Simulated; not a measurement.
# FeF6Rb2K, PBE: a self-consistent calculation at fixed positions

Program: an electronic-structure code (development build), plane waves with its own PAW datasets. The cell is strained, with displaced atoms. It was generated, and needn't be a real material.

## Input

Lengths are in Å, energies in eV and positions fractional. Keys for the starting density, mixing and convergence are left out.

```yaml
crystal:
  lattice:
    - [0.014706, 4.539096, 4.642075]
    - [4.232902, 0.089731, 4.56705]
    - [4.227762, 4.458932, 0.09487]
  atoms:
    - { symbol: Fe, position: [0.998322, 0.971592, 0.052084] }
    - { symbol: F, position: [0.788695, 0.22535, 0.191037] }
    - { symbol: F, position: [0.189853, 0.790977, 0.24544] }
    - { symbol: F, position: [0.224468, 0.778876, 0.809054] }
    - { symbol: F, position: [0.7836, 0.238137, 0.78431] }
    - { symbol: F, position: [0.180331, 0.231574, 0.821054] }
    - { symbol: F, position: [0.803843, 0.761562, 0.214214] }
    - { symbol: Rb, position: [0.244736, 0.255514, 0.265456] }
    - { symbol: Rb, position: [0.746542, 0.770143, 0.710914] }
    - { symbol: K, position: [0.471463, 0.544453, 0.488386] }
kpoints:
  mp_grid: { grid: [4, 4, 4], shift: [0.5, 0.5, 0.0] }
magnetization:
  spin_polarized: false
scf:
  occupations: { method: fermi_dirac }
  lower_state_search: "off"
hamiltonian:
  pseudopotentials: { kind: paw }
  xc: pbe
basis:
  ecutwfc: 420
```

## Result

- Free energy: -17410.0327 eV per cell, -1741.0033 eV per atom (its zero depends on the PAW datasets)
- Energy extrapolated to zero smearing: -17409.9031 eV per cell
- Valence electrons: 85
- k-points at the start of the run: 32
- Spin: not polarised

Electrons near each atom are the smooth valence density's integral over a sphere (radii in Å: Fe 1.40, F 0.96, Rb 1.40, K 1.40). The spheres may overlap, only waves up to 11 Å⁻¹ are summed, and the values aren't ionic charges.

| Atom | Electrons |
|---|---|
| Fe 1 | 17.48 |
| F 2 | 6.78 |
| F 3 | 6.79 |
| F 4 | 6.73 |
| F 5 | 6.66 |
| F 6 | 6.67 |
| F 7 | 6.71 |
| Rb 8 | 7.45 |
| Rb 9 | 7.45 |
| K 10 | 7.93 |

Long-wave Fourier components of the smooth valence density, as its integral over the cell times exp(-iG·r), in electrons:

| h k l | d, Å | Re | Im |
|---|---|---|---|
| 1 1 1 | 5.158 | 17.7 | -2.22 |
| 1 0 0 | 5.135 | 18.3 | -0.61 |
| 0 1 0 | 5.028 | 12.9 | 3.99 |
| 0 0 1 | 5.021 | 14.4 | -5.52 |
| 1 1 0 | 4.555 | 21.7 | 0.87 |
| 1 0 1 | 4.452 | 20.7 | -4.87 |
| 0 1 1 | 4.223 | 21.4 | -6.44 |
| 2 1 1 | 3.245 | 17.6 | -1.23 |
| 0 1 -1 | 3.125 | 13.5 | 0.91 |
| 1 2 1 | 3.104 | 15.4 | -2.91 |
| 1 0 -1 | 3.090 | 17.6 | 4.90 |
| 1 1 2 | 3.067 | 15.7 | -3.22 |
| 1 -1 0 | 3.061 | 14.8 | 0.15 |
| 2 2 1 | 2.753 | 6.37 | 0.22 |

This state isn't known to be the ground state.
